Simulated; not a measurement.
# IAs4B6K, a composed functional: a self-consistent calculation at fixed positions

Program: an electronic-structure code (development build), plane waves with its own PAW datasets. The cell is a known structure type with other elements put in, at an estimated volume. It was generated, and needn't be a real material.

## Input

Lengths are in Å, energies in eV and positions fractional. Keys for the starting density, mixing and convergence are left out.

```yaml
crystal:
  lattice:
    - [2.62705, 4.550184, 0.0]
    - [-2.62705, 4.550184, 0.0]
    - [0.0, 0.0, 9.122296]
  atoms:
    - { symbol: I, position: [0.0, 0.0, 0.0] }
    - { symbol: As, position: [0.3333, 0.3334, 0.21503] }
    - { symbol: As, position: [0.6666, 0.6667, 0.21503] }
    - { symbol: As, position: [0.3333, 0.3334, 0.78497] }
    - { symbol: As, position: [0.6667, 0.6667, 0.78497] }
    - { symbol: B, position: [0.5, 0.5, 0.3209] }
    - { symbol: B, position: [0.5, 0.0, 0.3209] }
    - { symbol: B, position: [0.0, 0.5, 0.3209] }
    - { symbol: B, position: [0.0, 0.5, 0.6791] }
    - { symbol: B, position: [0.5, 0.0, 0.6791] }
    - { symbol: B, position: [0.5, 0.5, 0.6791] }
    - { symbol: K, position: [0.0, 0.0, 0.5] }
kpoints:
  mp_grid: { grid: [4, 4, 2], shift: [0.0, 0.0, 0.0] }
magnetization:
  spin_polarized: false
scf:
  occupations: { method: fermi_dirac }
  lower_state_search: "off"
hamiltonian:
  pseudopotentials: { kind: paw }
  xc:
    exchange: { pbe: { weight: 1.0, kappa: 0.85, mu: 0.2416 } }
    correlation: pbe
basis:
  ecutwfc: 420
```

## Result

- Free energy: -29469.2560 eV per cell, -2455.7713 eV per atom (its zero depends on the PAW datasets)
- Energy extrapolated to zero smearing: -29469.1949 eV per cell
- Valence electrons: 104
- k-points at the start of the run: 14
- Spin: not polarised

Electrons near each atom are the smooth valence density's integral over a sphere (radii in Å: I 1.40, As 1.40, B 1.15, K 1.40). The spheres may overlap, only waves up to 11 Å⁻¹ are summed, and the values aren't ionic charges.

| Atom | Electrons |
|---|---|
| I 1 | 15.08 |
| As 2 | 15.10 |
| As 3 | 15.10 |
| As 4 | 15.10 |
| As 5 | 15.10 |
| B 6 | 3.15 |
| B 7 | 3.15 |
| B 8 | 3.15 |
| B 9 | 3.15 |
| B 10 | 3.15 |
| B 11 | 3.15 |
| K 12 | 7.91 |

Long-wave Fourier components of the smooth valence density, as its integral over the cell times exp(-iG·r), in electrons:

| h k l | d, Å | Re | Im |
|---|---|---|---|
| 0 0 1 | 9.122 | 12.9 | 0.00 |
| 0 0 2 | 4.561 | -32.4 | 0.00 |
| 0 1 0 | 4.550 | -8.96 | 0.01 |
| 1 0 0 | 4.550 | -8.95 | 0.00 |
| 1 1 0 | 4.550 | -8.95 | 0.00 |
| 0 1 1 | 4.072 | 2.84 | 0.00 |
| 0 1 -1 | 4.072 | 2.84 | 0.00 |
| 1 0 1 | 4.072 | 2.84 | 0.01 |
| 1 0 -1 | 4.072 | 2.85 | -0.01 |
| 1 1 1 | 4.072 | 2.84 | -0.01 |
| 1 1 -1 | 4.072 | 2.85 | 0.01 |
| 0 1 2 | 3.221 | 37.1 | -0.01 |
| 0 1 -2 | 3.221 | 37.1 | -0.01 |
| 1 0 2 | 3.221 | 37.1 | 0.01 |

This state isn't known to be the ground state.
